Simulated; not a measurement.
# YCl, a composed functional: a self-consistent calculation at fixed positions

Program: an electronic-structure code (development build), plane waves with its own PAW datasets. The system is an isolated atom, molecule or cluster in a periodic box.

## Input

Lengths are in Å, energies in eV and positions fractional. Keys for the starting density, mixing and convergence are left out.

```yaml
crystal:
  lattice:
    - [14.124257, 0.0, 0.0]
    - [0.0, 9.371823, 0.0]
    - [0.0, 0.0, 9.919348]
  atoms:
    - { symbol: "Y", position: [0.423956, 0.280068, 0.210171] }
    - { symbol: Cl, position: [0.193803, 0.295714, 0.225044] }
kpoints:
  mp_grid: { grid: [1, 1, 1], shift: [0.0, 0.0, 0.0] }
magnetization:
  spin_polarized: false
scf:
  occupations: { method: fermi_dirac, width: 0.0517 }
  lower_state_search: "off"
hamiltonian:
  pseudopotentials: { kind: paw }
  xc: { exchange: { slater: 0.8, b88: 0.2 }, correlation: vwn5 }
basis:
  ecutwfc: 420
```

## Result

- Free energy: -4831.1852 eV per cell, -2415.5926 eV per atom (its zero depends on the PAW datasets)
- Energy extrapolated to zero smearing: -4831.1823 eV per cell
- Valence electrons: 18
- k-points at the start of the run: 1
- Spin: not polarised

Electrons near each atom are the smooth valence density's integral over a sphere (radii in Å: Y 1.40, Cl 1.28). The spheres may overlap, only waves up to 11 Å⁻¹ are summed, and the values aren't ionic charges.

| Atom | Electrons |
|---|---|
| Y 1 | 8.45 |
| Cl 2 | 6.04 |

Long-wave Fourier components of the smooth valence density, as its integral over the cell times exp(-iG·r), in electrons:

| h k l | d, Å | Re | Im |
|---|---|---|---|
| 1 0 0 | 14.124 | -6.50 | -11.4 |
| 0 0 1 | 9.919 | 3.46 | -16.1 |
| 0 1 0 | 9.372 | -3.72 | -15.9 |
| 1 0 1 | 8.117 | -12.0 | 3.63 |
| 1 0 -1 | 8.117 | 8.64 | -7.69 |
| 1 1 0 | 7.809 | -9.21 | 8.32 |
| 1 -1 0 | 7.809 | 11.0 | -3.22 |
| 2 0 0 | 7.062 | 0.22 | 3.08 |
| 0 1 1 | 6.812 | -15.0 | 0.30 |
| 0 1 -1 | 6.812 | 13.6 | -6.44 |
| 1 1 1 | 6.136 | 5.85 | 10.3 |
| 1 1 -1 | 6.136 | -8.98 | -6.48 |
| 1 -1 1 | 6.136 | -0.70 | -11.0 |
| 1 -1 -1 | 6.136 | 4.84 | 8.89 |

This state isn't known to be the ground state.
